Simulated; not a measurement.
# Cl10Li2Tm4, PBE: a self-consistent calculation at fixed positions

Program: an electronic-structure code (development build), plane waves with its own PAW datasets. The cell is strained, with displaced atoms. It was generated, and needn't be a real material.

## Input

Lengths are in Å, energies in eV and positions fractional. Keys for the starting density, mixing and convergence are left out.

```yaml
crystal:
  lattice:
    - [0.008812, 6.44549, -0.025383]
    - [7.884862, -3.212393, -0.094748]
    - [0.812393, 0.028695, -7.346909]
  atoms:
    - { symbol: Cl, position: [0.332919, 0.42119, 0.679219] }
    - { symbol: Cl, position: [0.86509, 0.562801, 0.803769] }
    - { symbol: Cl, position: [0.723242, 0.546057, 0.29209] }
    - { symbol: Cl, position: [0.155616, 0.445389, 0.183959] }
    - { symbol: Cl, position: [0.531645, 0.802846, 0.91517] }
    - { symbol: Cl, position: [0.716179, 0.153717, 0.578567] }
    - { symbol: Cl, position: [0.43964, 0.175077, 0.064092] }
    - { symbol: Cl, position: [0.277627, 0.82685, 0.420108] }
    - { symbol: Cl, position: [0.039411, 0.986547, 0.756082] }
    - { symbol: Cl, position: [0.970926, 0.015765, 0.236124] }
    - { symbol: Li, position: [0.533869, 0.532755, 0.995919] }
    - { symbol: Li, position: [0.020488, 0.504867, 0.490137] }
    - { symbol: Tm, position: [0.629294, 0.807382, 0.563043] }
    - { symbol: Tm, position: [0.889312, 0.195052, 0.941541] }
    - { symbol: Tm, position: [0.315142, 0.200778, 0.443649] }
    - { symbol: Tm, position: [0.112527, 0.788879, 0.062549] }
kpoints:
  mp_grid: { grid: [3, 3, 3], shift: [0.0, 0.5, 0.0] }
magnetization:
  spin_polarized: false
scf:
  occupations: { method: fermi_dirac }
  lower_state_search: "off"
hamiltonian:
  pseudopotentials: { kind: paw }
  xc: pbe
basis:
  ecutwfc: 420
```

## Result

- Free energy: -62883.2744 eV per cell, -3930.2047 eV per atom (its zero depends on the PAW datasets)
- Energy extrapolated to zero smearing: -62882.5594 eV per cell
- Valence electrons: 168
- k-points at the start of the run: 14
- Spin: not polarised

Electrons near each atom are the smooth valence density's integral over a sphere (radii in Å: Cl 1.28, Li 1.40, Tm 1.40). The spheres may overlap, only waves up to 11 Å⁻¹ are summed, and the values aren't ionic charges.

| Atom | Electrons |
|---|---|
| Cl 1 | 6.25 |
| Cl 2 | 6.23 |
| Cl 3 | 6.23 |
| Cl 4 | 6.25 |
| Cl 5 | 6.29 |
| Cl 6 | 6.25 |
| Cl 7 | 6.23 |
| Cl 8 | 6.30 |
| Cl 9 | 6.29 |
| Cl 10 | 6.30 |
| Li 11 | 2.73 |
| Li 12 | 2.53 |
| Tm 13 | 20.89 |
| Tm 14 | 20.81 |
| Tm 15 | 20.83 |
| Tm 16 | 20.84 |

Long-wave Fourier components of the smooth valence density, as its integral over the cell times exp(-iG·r), in electrons:

| h k l | d, Å | Re | Im |
|---|---|---|---|
| 0 1 0 | 7.830 | 21.8 | 0.60 |
| 0 0 1 | 7.335 | 1.21 | 0.72 |
| 1 0 0 | 5.964 | 10.2 | -5.07 |
| 1 -1 0 | 5.957 | 11.2 | 4.02 |
| 0 1 1 | 5.716 | -2.87 | 3.97 |
| 0 1 -1 | 5.051 | -1.58 | -0.51 |
| 1 0 1 | 4.755 | 15.9 | -1.09 |
| 1 -1 -1 | 4.717 | -1.04 | -4.26 |
| 1 -1 1 | 4.536 | -50.4 | -2.95 |
| 1 0 -1 | 4.510 | 61.5 | 8.27 |
| 1 1 0 | 4.060 | -2.56 | -4.37 |
| 1 -2 0 | 4.053 | -1.23 | 14.6 |
| 0 2 0 | 3.915 | -41.8 | -3.19 |
| 1 1 1 | 3.714 | 57.1 | 3.14 |

This state isn't known to be the ground state.
